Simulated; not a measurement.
# H4PtNa2NBiCa3, r2SCAN: a self-consistent calculation at fixed positions

Program: an electronic-structure code (development build), plane waves with its own PAW datasets. The cell is a stack of two films. It was generated, and needn't be a real material.

## Input

Lengths are in Å, energies in eV and positions fractional. Keys for the starting density, mixing and convergence are left out.

```yaml
crystal:
  lattice:
    - [4.867775, -0.00986, -0.024929]
    - [-0.216176, -4.844921, -0.034684]
    - [-0.044774, 0.064513, 8.889417]
  atoms:
    - { symbol: H, position: [0.60064, 0.800945, 0.091173] }
    - { symbol: H, position: [0.883388, 0.513323, 0.334184] }
    - { symbol: H, position: [0.101244, 0.30515, 0.15209] }
    - { symbol: H, position: [0.314284, 0.091487, 0.331794] }
    - { symbol: Pt, position: [0.103486, 0.31943, 0.336131] }
    - { symbol: Na, position: [0.616758, 0.304771, 0.126802] }
    - { symbol: Na, position: [0.106489, 0.808204, 0.121987] }
    - { symbol: "N", position: [0.632004, 0.640116, 0.59308] }
    - { symbol: Bi, position: [0.150358, 0.138119, 0.85195] }
    - { symbol: Ca, position: [0.141657, 0.638833, 0.58976] }
    - { symbol: Ca, position: [0.633024, 0.632724, 0.853445] }
    - { symbol: Ca, position: [0.642885, 0.128407, 0.594689] }
kpoints:
  mp_grid: { grid: [4, 4, 2], shift: [0.5, 0.0, 0.5] }
magnetization:
  spin_polarized: false
scf:
  occupations: { method: fermi_dirac, width: 0.1107 }
  lower_state_search: "off"
hamiltonian:
  pseudopotentials: { kind: paw }
  xc: r2scan
basis:
  ecutwfc: 500
```

## Result

- Free energy: -33843.3204 eV per cell, -2820.2767 eV per atom (its zero depends on the PAW datasets)
- Energy extrapolated to zero smearing: -33843.2844 eV per cell
- Valence electrons: 90
- k-points at the start of the run: 16
- Spin: not polarised

Electrons near each atom are the smooth valence density's integral over a sphere (radii in Å: H 0.66, Pt 1.40, Na 1.40, N 1.02, Bi 1.40, Ca 1.40). The spheres may overlap, only waves up to 11 Å⁻¹ are summed, and the values aren't ionic charges.

| Atom | Electrons |
|---|---|
| H 1 | 0.64 |
| H 2 | 0.86 |
| H 3 | 0.67 |
| H 4 | 0.79 |
| Pt 5 | 17.55 |
| Na 6 | 8.28 |
| Na 7 | 8.31 |
| N 8 | 4.72 |
| Bi 9 | 13.03 |
| Ca 10 | 8.58 |
| Ca 11 | 8.55 |
| Ca 12 | 8.51 |

Long-wave Fourier components of the smooth valence density, as its integral over the cell times exp(-iG·r), in electrons:

| h k l | d, Å | Re | Im |
|---|---|---|---|
| 0 0 1 | 8.888 | -1.80 | 1.46 |
| 1 0 0 | 4.863 | 10.8 | -8.93 |
| 0 1 0 | 4.845 | -6.41 | -12.9 |
| 0 0 2 | 4.444 | -5.03 | -2.58 |
| 1 0 -1 | 4.286 | 3.84 | 10.5 |
| 0 1 -1 | 4.280 | 17.9 | -3.49 |
| 1 0 1 | 4.247 | -8.80 | -10.4 |
| 0 1 1 | 4.228 | -4.07 | 7.81 |
| 1 -1 0 | 3.508 | 4.93 | -0.77 |
| 1 1 0 | 3.361 | -2.41 | -7.10 |
| 0 1 -2 | 3.299 | -13.6 | 9.70 |
| 1 0 -2 | 3.298 | -18.1 | -6.60 |
| 1 -1 1 | 3.266 | 12.2 | -5.90 |
| 1 0 2 | 3.263 | 6.15 | 16.9 |

This state isn't known to be the ground state.
